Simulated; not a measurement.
# KRh2P2, a composed functional: a self-consistent calculation at fixed positions

Program: an electronic-structure code (development build), plane waves with its own PAW datasets. The cell matches entry 7222913 of the Crystallography Open Database, at 0.987 times its volume per atom.

## Input

Lengths are in Å, energies in eV and positions fractional. Keys for the starting density, mixing and convergence are left out.

```yaml
crystal:
  lattice:
    - [-1.93330161, 1.93330161, 6.46391726]
    - [1.93330161, -1.93330161, 6.46391726]
    - [1.93330161, 1.93330161, -6.46391726]
  atoms:
    - { symbol: K, position: [0.0, 0.0, 0.0] }
    - { symbol: Rh, position: [0.75, 0.25, 0.5], spin: 1.0 }
    - { symbol: Rh, position: [0.25, 0.75, 0.5], spin: 1.0 }
    - { symbol: P, position: [0.36, 0.36, 0.0] }
    - { symbol: P, position: [0.64, 0.64, 0.0] }
kpoints:
  mp_grid: { grid: [3, 3, 4], shift: [0, 0, 0] }
magnetization:
  spin_polarized: true
scf:
  occupations: { method: fermi_dirac, width: 0.0856 }
hamiltonian:
  pseudopotentials: { kind: paw }
  xc: { preset: r2scan0, exx: 0.059 }
basis:
  ecutwfc: 500
```

## Result

The hybrid ran on the mesh above. Its free energy and density were then corrected to a 5×5×7 mesh, by adding the change that an r2SCAN run showed between the two meshes.

- Free energy: -15894.3639 eV per cell, -3178.8728 eV per atom (its zero depends on the PAW datasets)
- Valence electrons: 53
- k-points at the start of the run: 14
- Spin: collinear, with every site's spin moment under 0.01 μB

Electrons near each atom are the smooth valence density's integral over a sphere (radii in Å: K 1.40, Rh 1.40, P 1.39). The spheres may overlap, only waves up to 11 Å⁻¹ are summed, and the values aren't ionic charges.

| Atom | Electrons |
|---|---|
| K 1 | 7.87 |
| Rh 2 | 16.53 |
| Rh 3 | 16.53 |
| P 4 | 4.75 |
| P 5 | 4.75 |

Long-wave Fourier components of the smooth valence density, as its integral over the cell times exp(-iG·r), in electrons:

| h k l | d, Å | Re | Im |
|---|---|---|---|
| 1 1 -1 | 6.464 | -24.4 | 0.00 |
| 1 0 -1 | 3.704 | 2.68 | 0.00 |
| 0 1 0 | 3.704 | 2.68 | 0.00 |
| 0 1 -1 | 3.704 | 2.68 | 0.00 |
| 1 0 0 | 3.704 | 2.68 | 0.00 |
| 2 2 -2 | 3.232 | 24.1 | 0.00 |
| 2 1 -2 | 2.878 | 7.54 | 0.00 |
| 1 2 -2 | 2.878 | 7.54 | 0.00 |
| 1 2 -1 | 2.878 | 7.54 | 0.00 |
| 2 1 -1 | 2.878 | 7.54 | 0.00 |
| 0 0 1 | 2.734 | -12.3 | 0.00 |
| 1 -1 0 | 2.734 | -12.3 | 0.00 |
| 1 1 -2 | 2.518 | 21.9 | 0.00 |
| 2 0 -1 | 2.518 | 21.9 | 0.00 |

This state isn't known to be the ground state.
